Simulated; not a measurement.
# Zn2Pb4O8, a composed functional: a self-consistent calculation at fixed positions

Program: an electronic-structure code (development build), plane waves with its own PAW datasets. The cell is a known structure type with other elements put in, then strained and with its atoms displaced. It was generated, and needn't be a real material.

## Input

Lengths are in Å, energies in eV and positions fractional. Keys for the starting density, mixing and convergence are left out.

```yaml
crystal:
  lattice:
    - [0.063088, 4.588326, 4.581765]
    - [4.473083, -0.048976, 4.693828]
    - [4.427469, 4.654776, -0.003362]
  atoms:
    - { symbol: Zn, position: [0.076465, 0.123962, 0.195477] }
    - { symbol: Zn, position: [0.862616, 0.878903, 0.879564] }
    - { symbol: Pb, position: [0.524406, 0.46669, 0.492803] }
    - { symbol: Pb, position: [0.975792, 0.499579, 0.525152] }
    - { symbol: Pb, position: [0.485596, 0.514182, 0.976371] }
    - { symbol: Pb, position: [0.475353, 0.001538, 0.551344] }
    - { symbol: O, position: [0.296007, 0.252885, 0.246441] }
    - { symbol: O, position: [0.321452, 0.751714, 0.744074] }
    - { symbol: O, position: [0.252391, 0.235048, 0.696367] }
    - { symbol: O, position: [0.717869, 0.297672, 0.755716] }
    - { symbol: O, position: [0.713648, 0.293048, 0.255624] }
    - { symbol: O, position: [0.717426, 0.715444, 0.786456] }
    - { symbol: O, position: [0.267221, 0.725262, 0.266798] }
    - { symbol: O, position: [0.733124, 0.746255, 0.283696] }
kpoints:
  mp_grid: { grid: [4, 4, 4], shift: [0.5, 0.5, 0.0] }
magnetization:
  spin_polarized: false
scf:
  occupations: { method: fermi_dirac }
  lower_state_search: "off"
hamiltonian:
  pseudopotentials: { kind: paw }
  xc: { exchange: { pbe: 0.57, b88: 0.43 }, correlation: lda }
basis:
  ecutwfc: 420
```

## Result

- Free energy: -59387.1806 eV per cell, -4241.9415 eV per atom (its zero depends on the PAW datasets)
- Energy extrapolated to zero smearing: -59387.1090 eV per cell
- Valence electrons: 128
- k-points at the start of the run: 32
- Spin: not polarised

Electrons near each atom are the smooth valence density's integral over a sphere (radii in Å: Zn 1.40, Pb 1.40, O 0.95). The spheres may overlap, only waves up to 11 Å⁻¹ are summed, and the values aren't ionic charges.

| Atom | Electrons |
|---|---|
| Zn 1 | 11.22 |
| Zn 2 | 11.00 |
| Pb 3 | 12.70 |
| Pb 4 | 12.41 |
| Pb 5 | 12.87 |
| Pb 6 | 13.13 |
| O 7 | 5.69 |
| O 8 | 5.96 |
| O 9 | 6.01 |
| O 10 | 5.87 |
| O 11 | 5.89 |
| O 12 | 5.82 |
| O 13 | 5.67 |
| O 14 | 5.67 |

Long-wave Fourier components of the smooth valence density, as its integral over the cell times exp(-iG·r), in electrons:

| h k l | d, Å | Re | Im |
|---|---|---|---|
| 0 1 0 | 5.348 | -11.7 | -1.22 |
| 1 1 1 | 5.277 | 13.5 | -0.76 |
| 0 0 1 | 5.276 | -12.8 | 3.22 |
| 1 0 0 | 5.178 | -14.4 | 4.11 |
| 1 0 1 | 4.645 | -2.24 | -3.26 |
| 1 1 0 | 4.637 | 2.88 | -6.52 |
| 0 1 1 | 4.418 | -3.85 | 5.69 |
| 0 1 -1 | 3.324 | 17.3 | 6.56 |
| 2 1 1 | 3.242 | -19.3 | -8.45 |
| 1 2 1 | 3.238 | -17.6 | 2.05 |
| 1 1 2 | 3.208 | -16.5 | 17.6 |
| 1 -1 0 | 3.194 | 18.0 | -3.11 |
| 1 0 -1 | 3.161 | 14.7 | 9.69 |
| 1 2 0 | 2.821 | -21.4 | -2.10 |

This state isn't known to be the ground state.
